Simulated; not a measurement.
# Re2O4, PBEsol +U: a self-consistent calculation at fixed positions

Program: an electronic-structure code (development build), plane waves with its own PAW datasets. The cell is a known structure type with other elements put in, at an estimated volume. It was generated, and needn't be a real material.

## Input

Lengths are in Å, energies in eV and positions fractional. Keys for the starting density, mixing and convergence are left out.

```yaml
crystal:
  lattice:
    - [4.73477628, 0.0, 0.0]
    - [0.0, 4.73477628, 0.0]
    - [0.0, 0.0, 3.11241312]
  symmetry: { detect: false, time_reversal: true }
  atoms:
    - { symbol: Re, position: [0.0, 0.0, 0.0], spin: 3.0 }
    - { symbol: Re, position: [0.5, 0.5, 0.5], spin: 3.0 }
    - { symbol: O, position: [0.304, 0.304, 0.0] }
    - { symbol: O, position: [0.696, 0.696, 0.0] }
    - { symbol: O, position: [0.804, 0.196, 0.5] }
    - { symbol: O, position: [0.196, 0.804, 0.5] }
kpoints:
  mp_grid: { grid: [4, 4, 6], shift: [0.0, 0.0, 0.0] }
magnetization:
  spin_polarized: true
scf:
  occupations: { method: fermi_dirac }
hamiltonian:
  pseudopotentials: { kind: paw }
  xc: pbesol
  hubbard:
    projectors: all-electron-ortho-atomic
    sites: [{ species: Re, l: d, u_eff: 1.39 }]
basis:
  ecutwfc: 420
```

## Result

- Free energy: -23712.5584 eV per cell, -3952.0931 eV per atom (its zero depends on the PAW datasets)
- Energy extrapolated to zero smearing: -23712.5322 eV per cell
- Valence electrons: 54
- k-points at the start of the run: 52
- Spin: collinear
- Total spin moment of the cell: about 0.0 μB

Electrons near each atom are the smooth valence density's integral over a sphere (radii in Å: Re 1.40, O 0.95). The spheres may overlap, only waves up to 11 Å⁻¹ are summed, and the values aren't ionic charges. The spin moments are the program's own, from other spheres that don't overlap.

| Atom | Electrons | Spin moment, μB |
|---|---|---|
| Re 1 | 13.93 | 1.22 |
| Re 2 | 13.93 | -1.22 |
| O 3 | 5.75 | -0.06 |
| O 4 | 5.75 | -0.06 |
| O 5 | 5.75 | 0.06 |
| O 6 | 5.75 | 0.06 |

Long-wave Fourier components of the smooth valence density, as its integral over the cell times exp(-iG·r), in electrons:

| h k l | d, Å | Re | Im |
|---|---|---|---|
| 1 1 0 | 3.348 | 19.9 | 0.00 |
| 1 -1 0 | 3.348 | 19.9 | 0.00 |
| 0 1 1 | 2.601 | 8.48 | 0.00 |
| 0 1 -1 | 2.601 | 8.48 | 0.00 |
| 1 0 1 | 2.601 | 8.48 | 0.00 |
| 1 0 -1 | 2.601 | 8.48 | 0.00 |
| 0 2 0 | 2.367 | 0.85 | 0.00 |
| 2 0 0 | 2.367 | 0.85 | 0.00 |
| 1 1 1 | 2.280 | -12.5 | 0.00 |
| 1 1 -1 | 2.280 | -12.5 | 0.00 |
| 1 -1 1 | 2.280 | 12.5 | 0.00 |
| 1 -1 -1 | 2.280 | 12.5 | 0.00 |
| 1 2 0 | 2.118 | 7.67 | 0.00 |
| 1 -2 0 | 2.118 | -7.67 | 0.00 |

This state isn't known to be the ground state.
